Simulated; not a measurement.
# Ba4Sb4Zn2, PBE: a self-consistent calculation at fixed positions

Program: an electronic-structure code (development build), plane waves with its own PAW datasets. The cell is strained, with displaced atoms. It was generated, and needn't be a real material.

## Input

Lengths are in Å, energies in eV and positions fractional. Keys for the starting density, mixing and convergence are left out.

```yaml
crystal:
  lattice:
    - [0.012026, -0.014744, 7.050967]
    - [7.053759, -3.570602, 3.545312]
    - [7.07748, 3.640848, -3.520892]
  atoms:
    - { symbol: Ba, position: [0.28552, 0.069909, 0.660681], spin: 0.1 }
    - { symbol: Ba, position: [0.726515, 0.937737, 0.349889], spin: 0.1 }
    - { symbol: Ba, position: [0.213386, 0.65819, 0.060267], spin: 0.1 }
    - { symbol: Ba, position: [0.808598, 0.329224, 0.919669], spin: 0.1 }
    - { symbol: Sb, position: [0.239802, 0.856807, 0.368157], spin: 0.1 }
    - { symbol: Sb, position: [0.733084, 0.166215, 0.614177], spin: 0.1 }
    - { symbol: Sb, position: [0.184315, 0.410456, 0.787109], spin: 0.1 }
    - { symbol: Sb, position: [0.771868, 0.595768, 0.156007], spin: 0.1 }
    - { symbol: Zn, position: [0.273076, 0.517573, 0.495679], spin: 0.1 }
    - { symbol: Zn, position: [0.764444, 0.494382, 0.503439], spin: 0.1 }
kpoints:
  mp_grid: { grid: [4, 3, 3], shift: [0.0, 0.5, 0.5] }
magnetization:
  spin_polarized: true
scf:
  occupations: { method: fermi_dirac, width: 0.0315 }
hamiltonian:
  pseudopotentials: { kind: paw }
  xc: pbe
basis:
  ecutwfc: 420
total_charge: -1.0
```

## Result

- Free energy: -56374.0010 eV per cell, -5637.4001 eV per atom (its zero depends on the PAW datasets)
- Energy extrapolated to zero smearing: -56373.9939 eV per cell
- Valence electrons: 125
- k-points at the start of the run: 19
- Spin: collinear, with every site's spin moment under 0.01 μB

Electrons near each atom are the smooth valence density's integral over a sphere (radii in Å: Ba 1.40, Sb 1.40, Zn 1.40). The spheres may overlap, only waves up to 11 Å⁻¹ are summed, and the values aren't ionic charges.

| Atom | Electrons |
|---|---|
| Ba 1 | 7.40 |
| Ba 2 | 7.39 |
| Ba 3 | 7.38 |
| Ba 4 | 7.42 |
| Sb 5 | 13.24 |
| Sb 6 | 13.22 |
| Sb 7 | 13.26 |
| Sb 8 | 13.17 |
| Zn 9 | 11.22 |
| Zn 10 | 11.26 |

Long-wave Fourier components of the smooth valence density, as its integral over the cell times exp(-iG·r), in electrons:

| h k l | d, Å | Re | Im |
|---|---|---|---|
| 0 1 1 | 7.065 | 27.1 | -0.06 |
| 0 0 1 | 6.439 | -25.2 | 1.90 |
| 0 1 0 | 6.387 | -22.9 | -0.44 |
| 1 1 0 | 6.318 | 5.40 | -2.24 |
| 1 0 -1 | 6.300 | -1.10 | 0.03 |
| 1 1 -1 | 5.047 | -0.62 | -0.09 |
| 1 0 0 | 5.026 | 6.98 | 0.79 |
| 1 0 -2 | 4.116 | -23.0 | 3.48 |
| 1 1 1 | 4.114 | -22.2 | -7.88 |
| 1 2 0 | 4.098 | 20.1 | 2.24 |
| 1 -1 -1 | 4.077 | 24.0 | 3.32 |
| 0 1 2 | 3.959 | -20.5 | 8.21 |
| 0 2 1 | 3.923 | -19.4 | -3.80 |
| 1 2 1 | 3.923 | 5.31 | 0.89 |

This state isn't known to be the ground state.
